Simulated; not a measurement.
# Mn3Ge3Yb3, PBE: a self-consistent calculation at fixed positions

Program: an electronic-structure code (development build), plane waves with its own PAW datasets. The cell is strained, with displaced atoms. It was generated, and needn't be a real material.

## Input

Lengths are in Å, energies in eV and positions fractional. Keys for the starting density, mixing and convergence are left out.

```yaml
crystal:
  lattice:
    - [7.064417, 0.104134, 0.096629]
    - [-3.442026, 5.880002, -0.008098]
    - [0.058369, 0.028051, 4.035696]
  atoms:
    - { symbol: Mn, position: [0.233314, 0.00157, 0.504152] }
    - { symbol: Mn, position: [0.771751, 0.761051, 0.490933] }
    - { symbol: Mn, position: [0.994484, 0.22884, 0.501704] }
    - { symbol: Ge, position: [0.334413, 0.67879, 0.503391] }
    - { symbol: Ge, position: [0.663918, 0.337594, 0.507775] }
    - { symbol: Yb, position: [0.579266, 0.999983, 0.996475] }
    - { symbol: Yb, position: [0.416157, 0.417206, 0.004913] }
    - { symbol: Yb, position: [0.999849, 0.571143, 0.983749] }
    - { symbol: Ge, position: [0.998193, 0.002333, 0.989767] }
kpoints:
  mp_grid: { grid: [3, 3, 5], shift: [0.5, 0.5, 0.5] }
magnetization:
  spin_polarized: false
scf:
  occupations: { method: fermi_dirac }
  lower_state_search: "off"
hamiltonian:
  pseudopotentials: { kind: paw }
  xc: pbe
basis:
  ecutwfc: 420
```

## Result

- Free energy: -65967.4441 eV per cell, -7329.7160 eV per atom (its zero depends on the PAW datasets)
- Energy extrapolated to zero smearing: -65967.0457 eV per cell
- Valence electrons: 159
- k-points at the start of the run: 23
- Spin: not polarised

Electrons near each atom are the smooth valence density's integral over a sphere (radii in Å: Mn 1.40, Ge 1.40, Yb 1.40). The spheres may overlap, only waves up to 11 Å⁻¹ are summed, and the values aren't ionic charges.

| Atom | Electrons |
|---|---|
| Mn 1 | 14.38 |
| Mn 2 | 14.36 |
| Mn 3 | 14.39 |
| Ge 4 | 13.09 |
| Ge 5 | 13.11 |
| Yb 6 | 22.09 |
| Yb 7 | 22.08 |
| Yb 8 | 22.09 |
| Ge 9 | 13.16 |

Long-wave Fourier components of the smooth valence density, as its integral over the cell times exp(-iG·r), in electrons:

| h k l | d, Å | Re | Im |
|---|---|---|---|
| 1 0 0 | 6.147 | 0.61 | -0.03 |
| 1 -1 0 | 5.989 | -0.58 | -0.19 |
| 0 1 0 | 5.930 | 0.35 | -0.99 |
| 0 0 1 | 4.034 | 9.34 | 3.06 |
| 2 -1 0 | 3.530 | 1.75 | -10.2 |
| 1 1 0 | 3.494 | 0.55 | 10.5 |
| 1 0 1 | 3.422 | -5.88 | 1.72 |
| 1 -2 0 | 3.406 | 1.73 | 13.8 |
| 1 -1 1 | 3.373 | -5.22 | -0.27 |
| 0 1 1 | 3.356 | -6.61 | -1.95 |
| 1 0 -1 | 3.326 | -6.23 | -2.83 |
| 1 -1 -1 | 3.320 | -7.11 | 5.26 |
| 0 1 -1 | 3.315 | -6.50 | -1.58 |
| 2 0 0 | 3.074 | 24.3 | 2.04 |

This state isn't known to be the ground state.
